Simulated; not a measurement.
# B, a composed functional: a self-consistent calculation at fixed positions

Program: an electronic-structure code (development build), plane waves with its own PAW datasets. The system is an isolated atom, molecule or cluster in a periodic box.

## Input

Lengths are in Å, energies in eV and positions fractional. Keys for the starting density, mixing and convergence are left out.

```yaml
crystal:
  lattice:
    - [9.727331, 0.0, 0.0]
    - [0.0, 9.727331, 0.0]
    - [0.0, 0.0, 9.727331]
  atoms:
    - { symbol: B, position: [0.5, 0.5, 0.5], spin: 1.0 }
kpoints:
  mp_grid: { grid: [1, 1, 1], shift: [0, 0, 0] }
magnetization:
  spin_polarized: true
scf:
  occupations: { method: fermi_dirac, width: 0.0372 }
hamiltonian:
  pseudopotentials: { kind: paw }
  xc: { preset: r2scan0, exx: 0.365 }
basis:
  ecutwfc: 500
```

## Result

- Free energy: -150.4297 eV per cell, -150.4297 eV per atom (its zero depends on the PAW datasets)
- Valence electrons: 3
- Spin: collinear
- Total spin moment of the cell: about 1.0 μB

Electrons near each atom are the smooth valence density's integral over a sphere (radii in Å: B 1.15). The spheres may overlap, only waves up to 11 Å⁻¹ are summed, and the values aren't ionic charges. The spin moments are the program's own, from other spheres that don't overlap.

| Atom | Electrons | Spin moment, μB |
|---|---|---|
| B 1 | 1.89 | 1.00 |

Long-wave Fourier components of the smooth valence density, as its integral over the cell times exp(-iG·r), in electrons:

| h k l | d, Å | Re | Im |
|---|---|---|---|
| 0 0 1 | 9.727 | -2.70 | 0.00 |
| 0 1 0 | 9.727 | -2.74 | 0.00 |
| 1 0 0 | 9.727 | -2.72 | 0.00 |
| 0 1 1 | 6.878 | 2.41 | 0.00 |
| 0 1 -1 | 6.878 | 2.53 | 0.00 |
| 1 0 1 | 6.878 | 2.35 | 0.00 |
| 1 0 -1 | 6.878 | 2.54 | 0.00 |
| 1 1 0 | 6.878 | 2.44 | 0.00 |
| 1 -1 0 | 6.878 | 2.54 | 0.00 |
| 1 1 1 | 5.616 | -2.07 | 0.00 |
| 1 1 -1 | 5.616 | -2.34 | 0.00 |
| 1 -1 1 | 5.616 | -2.26 | 0.00 |
| 1 -1 -1 | 5.616 | -2.32 | 0.00 |
| 0 0 2 | 4.864 | 1.98 | 0.00 |

This state isn't known to be the ground state.
